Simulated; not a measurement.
# Pt8Eu4, PBE: a self-consistent calculation at fixed positions

Program: an electronic-structure code (development build), plane waves with its own PAW datasets. The cell matches entry 1524328 of the Crystallography Open Database, at 1.036 times its volume per atom.

## Input

Lengths are in Å, energies in eV and positions fractional. Keys for the starting density, mixing and convergence are left out.

```yaml
crystal:
  lattice:
    - [0.0, 3.86536396, 3.86536396]
    - [3.86536396, 0.0, 3.86536396]
    - [7.73072792, 7.73072792, 0.0]
  atoms:
    - { symbol: Pt, position: [0.625, 0.625, 0.3125] }
    - { symbol: Pt, position: [0.625, 0.625, 0.8125] }
    - { symbol: Pt, position: [0.125, 0.625, 0.3125] }
    - { symbol: Pt, position: [0.125, 0.625, 0.8125] }
    - { symbol: Pt, position: [0.625, 0.625, 0.0625] }
    - { symbol: Pt, position: [0.625, 0.625, 0.5625] }
    - { symbol: Pt, position: [0.625, 0.125, 0.3125] }
    - { symbol: Pt, position: [0.625, 0.125, 0.8125] }
    - { symbol: Eu, position: [0.0, 0.0, 0.0], spin: 7.0 }
    - { symbol: Eu, position: [0.0, 0.0, 0.5], spin: 7.0 }
    - { symbol: Eu, position: [0.25, 0.25, 0.125], spin: 7.0 }
    - { symbol: Eu, position: [0.25, 0.25, 0.625], spin: 7.0 }
kpoints:
  mp_grid: { grid: [4, 4, 2], shift: [0.0, 0.0, 0.5] }
magnetization:
  spin_polarized: true
scf:
  occupations: { method: fermi_dirac, width: 0.1174 }
hamiltonian:
  pseudopotentials: { kind: paw }
  xc: pbe
basis:
  ecutwfc: 420
```

## Result

- Free energy: -135262.1113 eV per cell, -11271.8426 eV per atom (its zero depends on the PAW datasets)
- Energy extrapolated to zero smearing: -135261.7334 eV per cell
- Valence electrons: 212
- k-points at the start of the run: 5
- Spin: collinear

Electrons near each atom are the smooth valence density's integral over a sphere (radii in Å: Pt 1.40, Eu 1.40). The spheres may overlap, only waves up to 11 Å⁻¹ are summed, and the values aren't ionic charges. The spin moments are the program's own, from other spheres that don't overlap.

| Atom | Electrons | Spin moment, μB |
|---|---|---|
| Pt 1 | 17.08 | -0.04 |
| Pt 2 | 17.08 | -0.04 |
| Pt 3 | 17.08 | -0.04 |
| Pt 4 | 17.08 | -0.04 |
| Pt 5 | 17.07 | -0.05 |
| Pt 6 | 17.07 | -0.05 |
| Pt 7 | 17.08 | -0.04 |
| Pt 8 | 17.08 | -0.04 |
| Eu 9 | 14.87 | 6.68 |
| Eu 10 | 14.87 | 6.68 |
| Eu 11 | 14.87 | 6.68 |
| Eu 12 | 14.87 | 6.68 |

Long-wave Fourier components of the smooth valence density, as its integral over the cell times exp(-iG·r), in electrons:

| h k l | d, Å | Re | Im |
|---|---|---|---|
| 0 0 2 | 4.463 | -14.7 | 14.7 |
| 0 1 0 | 4.463 | -14.7 | 14.7 |
| 1 0 0 | 4.463 | -14.7 | 14.7 |
| 1 1 2 | 4.463 | -14.7 | -14.7 |
| 0 1 -2 | 2.733 | 35.2 | 0.00 |
| 1 0 -2 | 2.733 | 35.2 | 0.00 |
| 1 1 4 | 2.733 | 35.2 | 0.00 |
| 1 2 2 | 2.733 | 35.2 | 0.00 |
| 1 -1 0 | 2.733 | 35.2 | 0.00 |
| 2 1 2 | 2.733 | 35.2 | 0.00 |
| 0 1 4 | 2.331 | 37.9 | 37.9 |
| 0 2 2 | 2.331 | 37.8 | 37.8 |
| 1 0 4 | 2.331 | 37.9 | 37.9 |
| 1 1 -2 | 2.331 | 37.9 | -37.9 |

This state isn't known to be the ground state.
